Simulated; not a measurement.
# P4Nb4Zr4, r2SCAN: a self-consistent calculation at fixed positions

Program: an electronic-structure code (development build), plane waves with its own PAW datasets. The cell is strained, with displaced atoms. It was generated, and needn't be a real material.

## Input

Lengths are in Å, energies in eV and positions fractional. Keys for the starting density, mixing and convergence are left out.

```yaml
crystal:
  lattice:
    - [7.40475, 0.097213, 0.076721]
    - [0.050407, 3.582206, -0.0263]
    - [0.092886, -0.061409, 8.446637]
  atoms:
    - { symbol: P, position: [0.264447, 0.243616, 0.637206] }
    - { symbol: P, position: [0.270934, 0.753869, 0.134014] }
    - { symbol: P, position: [0.742655, 0.357632, 0.873175] }
    - { symbol: P, position: [0.708829, 0.700029, 0.381956] }
    - { symbol: Nb, position: [0.135328, 0.217819, 0.894919] }
    - { symbol: Nb, position: [0.378638, 0.698516, 0.458779] }
    - { symbol: Nb, position: [0.618104, 0.236763, 0.569828] }
    - { symbol: Nb, position: [0.865, 0.695128, 0.061356] }
    - { symbol: Zr, position: [0.032776, 0.272912, 0.310588] }
    - { symbol: Zr, position: [0.479447, 0.772443, 0.833707] }
    - { symbol: Zr, position: [0.536542, 0.283275, 0.186736] }
    - { symbol: Zr, position: [0.001419, 0.781155, 0.656828] }
kpoints:
  mp_grid: { grid: [3, 5, 2], shift: [0.0, 0.0, 0.0] }
magnetization:
  spin_polarized: false
scf:
  occupations: { method: cold, width: 0.0315 }
  lower_state_search: "off"
hamiltonian:
  pseudopotentials: { kind: paw }
  xc: r2scan
basis:
  ecutwfc: 500
```

## Result

- Free energy: -38080.4138 eV per cell, -3173.3678 eV per atom (its zero depends on the PAW datasets)
- Energy extrapolated to zero smearing: -38080.4139 eV per cell
- Valence electrons: 120
- k-points at the start of the run: 16
- Spin: not polarised

Electrons near each atom are the smooth valence density's integral over a sphere (radii in Å: P 1.39, Nb 1.40, Zr 1.40). The spheres may overlap, only waves up to 11 Å⁻¹ are summed, and the values aren't ionic charges.

| Atom | Electrons |
|---|---|
| P 1 | 5.20 |
| P 2 | 4.62 |
| P 3 | 5.00 |
| P 4 | 4.95 |
| Nb 5 | 11.44 |
| Nb 6 | 11.66 |
| Nb 7 | 11.61 |
| Nb 8 | 11.48 |
| Zr 9 | 9.89 |
| Zr 10 | 10.09 |
| Zr 11 | 10.06 |
| Zr 12 | 10.07 |

Long-wave Fourier components of the smooth valence density, as its integral over the cell times exp(-iG·r), in electrons:

| h k l | d, Å | Re | Im |
|---|---|---|---|
| 0 0 1 | 8.444 | -2.32 | 3.42 |
| 1 0 0 | 7.401 | -3.70 | -1.50 |
| 1 0 1 | 5.627 | 14.2 | 3.25 |
| 1 0 -1 | 5.507 | 5.77 | 1.97 |
| 0 0 2 | 4.222 | 3.38 | -0.63 |
| 1 0 2 | 3.702 | 7.10 | 2.84 |
| 2 0 0 | 3.701 | 16.9 | -4.86 |
| 1 0 -2 | 3.634 | -13.7 | 2.83 |
| 0 1 0 | 3.581 | -5.43 | -0.22 |
| 2 0 1 | 3.417 | 2.59 | 1.81 |
| 2 0 -1 | 3.363 | -8.95 | 2.62 |
| 0 1 -1 | 3.315 | 4.63 | -5.96 |
| 0 1 1 | 3.279 | -5.27 | 6.68 |
| 1 1 0 | 3.259 | 1.52 | -3.85 |

This state isn't known to be the ground state.
